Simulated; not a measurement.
# Br4Be2, r2SCAN: a self-consistent calculation at fixed positions

Program: an electronic-structure code (development build), plane waves with its own PAW datasets. The cell is a slab in vacuum. It was generated, and needn't be a real material.

## Input

Lengths are in Å, energies in eV and positions fractional. Keys for the starting density, mixing and convergence are left out.

```yaml
crystal:
  lattice:
    - [6.599486, 0.0, 0.0]
    - [2.413567, -4.936045, 0.0]
    - [0.0, 0.0, 17.356196]
  atoms:
    - { symbol: Br, position: [0.190441, 0.137382, 0.028006] }
    - { symbol: Br, position: [0.378175, 0.112519, 0.245701] }
    - { symbol: Br, position: [0.617371, 0.413952, 0.107156] }
    - { symbol: Br, position: [0.952049, 0.84143, 0.17601] }
    - { symbol: Be, position: [0.886495, 0.101255, 0.066496] }
    - { symbol: Be, position: [0.671127, 0.17721, 0.208857] }
kpoints:
  mp_grid: { grid: [3, 4, 1], shift: [0.5, 0.0, 0.0] }
magnetization:
  spin_polarized: false
scf:
  occupations: { method: fermi_dirac }
  lower_state_search: "off"
hamiltonian:
  pseudopotentials: { kind: paw }
  xc: r2scan
basis:
  ecutwfc: 500
```

## Result

- Free energy: -11362.4743 eV per cell, -1893.7457 eV per atom (its zero depends on the PAW datasets)
- Energy extrapolated to zero smearing: -11362.4743 eV per cell
- Valence electrons: 32
- k-points at the start of the run: 7
- Spin: not polarised

Electrons near each atom are the smooth valence density's integral over a sphere (radii in Å: Br 1.40, Be 1.31). The spheres may overlap, only waves up to 11 Å⁻¹ are summed, and the values aren't ionic charges.

| Atom | Electrons |
|---|---|
| Br 1 | 6.08 |
| Br 2 | 6.09 |
| Br 3 | 6.27 |
| Br 4 | 6.20 |
| Be 5 | 1.98 |
| Be 6 | 2.06 |

Long-wave Fourier components of the smooth valence density, as its integral over the cell times exp(-iG·r), in electrons:

| h k l | d, Å | Re | Im |
|---|---|---|---|
| 0 0 1 | 17.356 | 17.5 | -20.9 |
| 0 0 2 | 8.678 | -3.09 | -15.7 |
| 1 0 0 | 5.929 | -0.48 | -2.15 |
| 0 0 3 | 5.785 | -4.09 | -1.60 |
| 1 0 1 | 5.610 | 2.06 | 1.02 |
| 1 0 -1 | 5.610 | 1.58 | -2.46 |
| 1 1 0 | 5.033 | 0.21 | -0.13 |
| 0 1 0 | 4.936 | 7.04 | -7.19 |
| 1 0 2 | 4.895 | 6.50 | -2.53 |
| 1 0 -2 | 4.895 | -0.93 | -0.41 |
| 1 1 1 | 4.834 | 6.52 | -2.49 |
| 1 1 -1 | 4.834 | -0.50 | -3.33 |
| 0 1 1 | 4.748 | -0.88 | -9.83 |
| 0 1 -1 | 4.748 | 4.96 | 0.20 |

This state isn't known to be the ground state.
